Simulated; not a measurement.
# S8Sn2Cd2Li4, r2SCAN: a self-consistent calculation at fixed positions

Program: an electronic-structure code (development build), plane waves with its own PAW datasets. The cell is a crystal's, with a point defect. It was generated, and needn't be a real material. It carries a charge of -2 e.

## Input

Lengths are in Å, energies in eV and positions fractional. Keys for the starting density, mixing and convergence are left out.

```yaml
crystal:
  lattice:
    - [8.110791, 0.00911, 0.016771]
    - [0.007979, 7.064543, 0.003008]
    - [0.013679, 0.002801, 6.530791]
  atoms:
    - { symbol: S, position: [0.504764, 0.179309, 0.796788] }
    - { symbol: Sn, position: [0.992757, 0.835325, 0.338909] }
    - { symbol: Cd, position: [0.533864, 0.857621, 0.275975] }
    - { symbol: Cd, position: [0.014191, 0.140234, 0.811636] }
    - { symbol: S, position: [0.513685, 0.163944, 0.171497] }
    - { symbol: S, position: [0.99124, 0.88265, 0.684268] }
    - { symbol: S, position: [0.533677, 0.848891, 0.710657] }
    - { symbol: S, position: [0.997759, 0.13487, 0.233184] }
    - { symbol: S, position: [0.257789, 0.35598, 0.677356] }
    - { symbol: S, position: [0.207263, 0.623816, 0.151727] }
    - { symbol: Sn, position: [0.752363, 0.348845, 0.660878] }
    - { symbol: S, position: [0.763492, 0.652235, 0.191212] }
    - { symbol: Li, position: [0.2456, 0.341805, 0.320358] }
    - { symbol: Li, position: [0.241383, 0.684311, 0.770503] }
    - { symbol: Li, position: [0.769081, 0.32596, 0.287702] }
    - { symbol: Li, position: [0.743528, 0.685779, 0.795847] }
kpoints:
  mp_grid: { grid: [3, 3, 3], shift: [0.5, 0.5, 0.0] }
magnetization:
  spin_polarized: false
scf:
  occupations: { method: fermi_dirac }
  lower_state_search: "off"
hamiltonian:
  pseudopotentials: { kind: paw }
  xc: r2scan
total_charge: -2
basis:
  ecutwfc: 500
```

## Result

- Free energy: -36675.4767 eV per cell, -2292.2173 eV per atom (its zero depends on the PAW datasets)
- Energy extrapolated to zero smearing: -36675.4415 eV per cell
- Valence electrons: 130
- k-points at the start of the run: 14
- Spin: not polarised

Electrons near each atom are the smooth valence density's integral over a sphere (radii in Å: S 1.32, Sn 1.40, Cd 1.40, Li 1.40). The spheres may overlap, only waves up to 11 Å⁻¹ are summed, and the values aren't ionic charges.

| Atom | Electrons |
|---|---|
| S 1 | 5.19 |
| Sn 2 | 12.53 |
| Cd 3 | 18.83 |
| Cd 4 | 19.19 |
| S 5 | 5.41 |
| S 6 | 5.95 |
| S 7 | 5.32 |
| S 8 | 5.54 |
| S 9 | 5.33 |
| S 10 | 5.29 |
| Sn 11 | 12.42 |
| S 12 | 5.43 |
| Li 13 | 2.90 |
| Li 14 | 2.72 |
| Li 15 | 3.06 |
| Li 16 | 3.11 |

Long-wave Fourier components of the smooth valence density, as the integral over the cell of the density times exp(-iG·r), in electrons:

| h k l | d, Å | Re | Im |
|---|---|---|---|
| 1 0 0 | 8.111 | 9.95 | 12.6 |
| 0 1 0 | 7.064 | 22.6 | -0.70 |
| 0 0 1 | 6.531 | -6.05 | -0.10 |
| 1 1 0 | 5.333 | 4.59 | -12.2 |
| 1 -1 0 | 5.321 | 4.17 | 11.5 |
| 1 0 1 | 5.097 | 0.20 | 10.5 |
| 1 0 -1 | 5.076 | 0.56 | -21.7 |
| 0 1 1 | 4.798 | 33.9 | -11.1 |
| 0 1 -1 | 4.793 | -30.6 | -0.04 |
| 1 1 1 | 4.138 | 8.76 | 16.4 |
| 1 -1 1 | 4.130 | 3.25 | 14.1 |
| 1 1 -1 | 4.124 | -12.0 | -22.4 |
| 1 -1 -1 | 4.121 | 1.40 | -1.70 |
| 2 0 0 | 4.055 | 28.7 | -11.1 |

This state isn't known to be the ground state.
